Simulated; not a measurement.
# H2I2, a composed functional: a self-consistent calculation at fixed positions

Program: an electronic-structure code (development build), plane waves with its own PAW datasets. The cell is a known structure type with other elements put in, at an estimated volume. It was generated, and needn't be a real material.

## Input

Lengths are in Å, energies in eV and positions fractional. Keys for the starting density, mixing and convergence are left out.

```yaml
crystal:
  lattice:
    - [4.245791, 0.0, 0.0]
    - [-2.122896, 3.676967, 0.0]
    - [0.0, 0.0, 6.961985]
  atoms:
    - { symbol: H, position: [0.3333, 0.6667, 0.0] }
    - { symbol: H, position: [0.6666, 0.3333, 0.5] }
    - { symbol: I, position: [0.3333, 0.6667, 0.375] }
    - { symbol: I, position: [0.6666, 0.3333, 0.875] }
kpoints:
  mp_grid: { grid: [5, 5, 3], shift: [0.0, 0.0, 0.0] }
magnetization:
  spin_polarized: false
scf:
  occupations: { method: fermi_dirac, width: 0.0456 }
  lower_state_search: "off"
hamiltonian:
  pseudopotentials: { kind: paw }
  xc: { exchange: { rpbe: 0.1, slater: 0.9 }, correlation: pbesol }
basis:
  ecutwfc: 420
```

## Result

- Free energy: -14683.7196 eV per cell, -3670.9299 eV per atom (its zero depends on the PAW datasets)
- Energy extrapolated to zero smearing: -14683.7177 eV per cell
- Valence electrons: 36
- k-points at the start of the run: 18
- Spin: not polarised

Electrons near each atom are the smooth valence density's integral over a sphere (radii in Å: H 0.66, I 1.40). The spheres may overlap, only waves up to 11 Å⁻¹ are summed, and the values aren't ionic charges.

| Atom | Electrons |
|---|---|
| H 1 | 0.36 |
| H 2 | 0.36 |
| I 3 | 14.91 |
| I 4 | 14.91 |

Long-wave Fourier components of the smooth valence density, as the integral over the cell of the density times exp(-iG·r), in electrons:

| h k l | d, Å | Re | Im |
|---|---|---|---|
| 0 1 0 | 3.677 | -12.3 | 0.00 |
| 1 0 0 | 3.677 | -12.3 | 0.00 |
| 1 -1 0 | 3.677 | -12.3 | 0.00 |
| 0 0 2 | 3.481 | 1.17 | 22.6 |
| 0 1 1 | 3.251 | 13.1 | -12.2 |
| 0 1 -1 | 3.251 | -13.1 | -12.2 |
| 1 0 1 | 3.251 | -13.1 | 12.2 |
| 1 0 -1 | 3.251 | 13.1 | 12.2 |
| 1 -1 1 | 3.251 | 13.1 | -12.2 |
| 1 -1 -1 | 3.251 | -13.1 | -12.2 |
| 0 1 2 | 2.528 | -0.37 | -8.55 |
| 0 1 -2 | 2.528 | -0.37 | 8.55 |
| 1 0 2 | 2.528 | -0.37 | -8.56 |
| 1 0 -2 | 2.528 | -0.37 | 8.56 |

This state isn't known to be the ground state.
